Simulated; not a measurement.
# In4Ni2S8, PBE: a self-consistent calculation at fixed positions

Program: an electronic-structure code (development build), plane waves with its own PAW datasets. The cell is strained, with displaced atoms. It was generated, and needn't be a real material.

## Input

Lengths are in Å, energies in eV and positions fractional. Keys for the starting density, mixing and convergence are left out.

```yaml
crystal:
  lattice:
    - [0.125987, 5.318115, 5.350918]
    - [5.292459, 0.019906, 5.456999]
    - [5.053182, 5.184919, 0.259183]
  atoms:
    - { symbol: In, position: [0.625655, 0.616676, 0.632278] }
    - { symbol: In, position: [0.128229, 0.629685, 0.636749] }
    - { symbol: In, position: [0.618832, 0.64143, 0.099863] }
    - { symbol: In, position: [0.642605, 0.113247, 0.638347] }
    - { symbol: Ni, position: [0.960427, 0.023838, 0.994639] }
    - { symbol: Ni, position: [0.240689, 0.28247, 0.240452] }
    - { symbol: S, position: [0.356031, 0.37603, 0.394242] }
    - { symbol: S, position: [0.384089, 0.88058, 0.870832] }
    - { symbol: S, position: [0.357039, 0.372989, 0.864967] }
    - { symbol: S, position: [0.877722, 0.388934, 0.863736] }
    - { symbol: S, position: [0.864923, 0.386922, 0.381046] }
    - { symbol: S, position: [0.837375, 0.857519, 0.883052] }
    - { symbol: S, position: [0.388366, 0.843711, 0.358265] }
    - { symbol: S, position: [0.873373, 0.844082, 0.388915] }
kpoints:
  mp_grid: { grid: [3, 3, 3], shift: [0.0, 0.5, 0.0] }
magnetization:
  spin_polarized: false
scf:
  occupations: { method: fermi_dirac }
  lower_state_search: "off"
hamiltonian:
  pseudopotentials: { kind: paw }
  xc: pbe
basis:
  ecutwfc: 420
```

## Result

- Free energy: -41290.0361 eV per cell, -2949.2883 eV per atom (its zero depends on the PAW datasets)
- Energy extrapolated to zero smearing: -41289.8240 eV per cell
- Valence electrons: 136
- k-points at the start of the run: 14
- Spin: not polarised

Electrons near each atom are the smooth valence density's integral over a sphere (radii in Å: In 1.40, Ni 1.38, S 1.32). The spheres may overlap, only waves up to 11 Å⁻¹ are summed, and the values aren't ionic charges.

| Atom | Electrons |
|---|---|
| In 1 | 11.55 |
| In 2 | 11.67 |
| In 3 | 11.80 |
| In 4 | 11.59 |
| Ni 5 | 17.36 |
| Ni 6 | 17.61 |
| S 7 | 5.32 |
| S 8 | 5.38 |
| S 9 | 5.50 |
| S 10 | 5.43 |
| S 11 | 5.40 |
| S 12 | 5.64 |
| S 13 | 5.42 |
| S 14 | 5.36 |

Long-wave Fourier components of the smooth valence density, as its integral over the cell times exp(-iG·r), in electrons:

| h k l | d, Å | Re | Im |
|---|---|---|---|
| 1 1 1 | 6.164 | -0.68 | 1.91 |
| 0 1 0 | 6.138 | -3.61 | 0.10 |
| 1 0 0 | 5.968 | 1.24 | 4.03 |
| 0 0 1 | 5.768 | 3.97 | 3.05 |
| 1 1 0 | 5.263 | -3.21 | 3.54 |
| 1 0 1 | 5.239 | -4.90 | 2.54 |
| 0 1 1 | 5.099 | 1.54 | 0.64 |
| 1 2 1 | 3.799 | 29.3 | -7.48 |
| 2 1 1 | 3.770 | 28.6 | 5.53 |
| 1 -1 0 | 3.698 | 27.8 | 12.8 |
| 0 1 -1 | 3.658 | 29.0 | -4.36 |
| 1 1 2 | 3.612 | 29.0 | -3.82 |
| 1 0 -1 | 3.539 | 28.5 | 4.05 |
| 2 2 1 | 3.248 | 20.0 | -22.8 |

This state isn't known to be the ground state.
